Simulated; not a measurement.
# Fe2F4SrRh, PBE +U: a self-consistent calculation at fixed positions

Program: an electronic-structure code (development build), plane waves with its own PAW datasets. The cell is a stack of two films. It was generated, and needn't be a real material.

## Input

Lengths are in Å, energies in eV and positions fractional. Keys for the starting density, mixing and convergence are left out.

```yaml
crystal:
  lattice:
    - [4.153944, -0.056894, -0.029535]
    - [-0.047426, 3.416051, 0.055605]
    - [-0.060387, 0.136386, 8.524731]
  atoms:
    - { symbol: Fe, position: [0.530691, 0.663088, 0.532274], spin: 4.0 }
    - { symbol: Fe, position: [0.018343, 0.163624, 0.236785], spin: -4.0 }
    - { symbol: F, position: [0.821059, 0.675727, 0.115335], spin: 0.0 }
    - { symbol: F, position: [0.326646, 0.161397, 0.052934], spin: 0.0 }
    - { symbol: F, position: [0.220851, 0.662423, 0.354592], spin: 0.0 }
    - { symbol: F, position: [0.73193, 0.174127, 0.413044], spin: 0.0 }
    - { symbol: Sr, position: [0.860083, 0.760451, 0.895137], spin: 0.0 }
    - { symbol: Rh, position: [0.366948, 0.252037, 0.699183], spin: 1.0 }
kpoints:
  mp_grid: { grid: [4, 5, 2], shift: [0.0, 0.0, 0.0] }
magnetization:
  spin_polarized: true
scf:
  occupations: { method: fermi_dirac, width: 0.0422 }
hamiltonian:
  pseudopotentials: { kind: paw }
  xc: pbe
  hubbard:
    projectors: all-electron-ortho-atomic
    sites: [{ species: Fe, l: d, u: 5.42, j: 0.47 }]
basis:
  ecutwfc: 420
```

## Result

- Free energy: -22137.5385 eV per cell, -2767.1923 eV per atom (its zero depends on the PAW datasets)
- Energy extrapolated to zero smearing: -22137.5361 eV per cell
- Valence electrons: 87
- k-points at the start of the run: 22
- Spin: collinear
- Total spin moment of the cell: about 0.8 μB

Electrons near each atom are the smooth valence density's integral over a sphere (radii in Å: Fe 1.40, F 0.96, Sr 1.40, Rh 1.40). The spheres may overlap, only waves up to 11 Å⁻¹ are summed, and the values aren't ionic charges. The spin moments are the program's own, from other spheres that don't overlap.

| Atom | Electrons | Spin moment, μB |
|---|---|---|
| Fe 1 | 15.75 | 3.36 |
| Fe 2 | 15.33 | -3.35 |
| F 3 | 6.84 | -0.03 |
| F 4 | 6.69 | -0.03 |
| F 5 | 6.75 | 0.01 |
| F 6 | 6.75 | -0.01 |
| Sr 7 | 8.46 | 0.01 |
| Rh 8 | 16.45 | 0.59 |

Long-wave Fourier components of the smooth valence density, as its integral over the cell times exp(-iG·r), in electrons:

| h k l | d, Å | Re | Im |
|---|---|---|---|
| 0 0 1 | 8.521 | -10.1 | -7.03 |
| 0 0 2 | 4.260 | -3.17 | -7.81 |
| 1 0 0 | 4.152 | -4.65 | -3.86 |
| 1 0 -1 | 3.753 | 13.5 | 23.6 |
| 1 0 1 | 3.713 | 22.1 | -20.3 |
| 0 1 0 | 3.414 | 0.22 | -6.49 |
| 0 1 1 | 3.204 | 5.96 | -7.88 |
| 0 1 -1 | 3.135 | 8.44 | 3.04 |
| 1 0 -2 | 2.994 | -11.6 | 1.56 |
| 1 0 2 | 2.954 | -21.9 | 20.3 |
| 0 0 3 | 2.840 | 0.28 | -1.33 |
| 0 1 2 | 2.707 | -12.6 | 21.8 |
| 1 -1 0 | 2.673 | 20.3 | 2.55 |
| 0 1 -2 | 2.623 | -0.75 | 17.8 |

This state isn't known to be the ground state.
